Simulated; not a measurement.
# Ba3In2Br2O5, PBE: a self-consistent calculation at fixed positions

Program: an electronic-structure code (development build), plane waves with its own PAW datasets. The cell is strained, with displaced atoms. It was generated, and needn't be a real material.

## Input

Lengths are in Å, energies in eV and positions fractional. Keys for the starting density, mixing and convergence are left out.

```yaml
crystal:
  lattice:
    - [-0.037438, 4.2656, -0.009095]
    - [4.330267, -0.037438, -0.04168]
    - [2.27306, 2.141715, -13.141357]
  atoms:
    - { symbol: Ba, position: [0.482881, 0.495081, 0.004534] }
    - { symbol: Ba, position: [0.335171, 0.326844, 0.309155] }
    - { symbol: Ba, position: [0.660271, 0.655179, 0.685899] }
    - { symbol: In, position: [0.109261, 0.07514, 0.843521] }
    - { symbol: In, position: [0.916442, 0.915184, 0.156162] }
    - { symbol: Br, position: [0.219327, 0.2077, 0.583725] }
    - { symbol: Br, position: [0.800319, 0.797658, 0.40718] }
    - { symbol: O, position: [0.585931, 0.088841, 0.825678] }
    - { symbol: O, position: [0.099339, 0.592221, 0.817225] }
    - { symbol: O, position: [0.408807, 0.895787, 0.184154] }
    - { symbol: O, position: [0.916003, 0.422779, 0.175429] }
    - { symbol: O, position: [0.002931, 0.995312, 0.99841] }
kpoints:
  mp_grid: { grid: [4, 4, 2], shift: [0.5, 0.5, 0.0] }
magnetization:
  spin_polarized: false
scf:
  occupations: { method: fermi_dirac }
  lower_state_search: "off"
hamiltonian:
  pseudopotentials: { kind: paw }
  xc: pbe
basis:
  ecutwfc: 420
```

## Result

- Free energy: -37460.5468 eV per cell, -3121.7122 eV per atom (its zero depends on the PAW datasets)
- Energy extrapolated to zero smearing: -37460.5468 eV per cell
- Valence electrons: 100
- k-points at the start of the run: 16
- Spin: not polarised

Electrons near each atom are the smooth valence density's integral over a sphere (radii in Å: Ba 1.40, In 1.40, Br 1.40, O 0.95). The spheres may overlap, only waves up to 11 Å⁻¹ are summed, and the values aren't ionic charges.

| Atom | Electrons |
|---|---|
| Ba 1 | 7.31 |
| Ba 2 | 7.40 |
| Ba 3 | 7.38 |
| In 4 | 11.72 |
| In 5 | 11.65 |
| Br 6 | 6.12 |
| Br 7 | 6.13 |
| O 8 | 5.64 |
| O 9 | 5.62 |
| O 10 | 5.64 |
| O 11 | 5.63 |
| O 12 | 5.68 |

Long-wave Fourier components of the smooth valence density, as its integral over the cell times exp(-iG·r), in electrons:

| h k l | d, Å | Re | Im |
|---|---|---|---|
| 0 0 1 | 13.114 | 21.0 | -0.66 |
| 0 0 2 | 6.557 | -15.5 | -0.23 |
| 0 0 3 | 4.371 | -17.4 | 0.43 |
| 0 1 1 | 4.285 | 12.7 | 0.64 |
| 0 1 0 | 4.258 | 12.8 | 0.98 |
| 1 0 1 | 4.213 | 13.5 | -2.24 |
| 1 0 0 | 4.207 | 11.7 | -2.76 |
| 0 1 2 | 3.910 | 6.48 | 1.08 |
| 0 1 -1 | 3.850 | 4.71 | 0.34 |
| 1 0 2 | 3.840 | 7.62 | -0.13 |
| 1 0 -1 | 3.826 | 3.65 | -0.10 |
| 0 1 3 | 3.371 | -5.70 | 1.08 |
| 1 0 3 | 3.317 | -4.73 | 0.02 |
| 0 1 -2 | 3.308 | -7.15 | -3.09 |

This state isn't known to be the ground state.
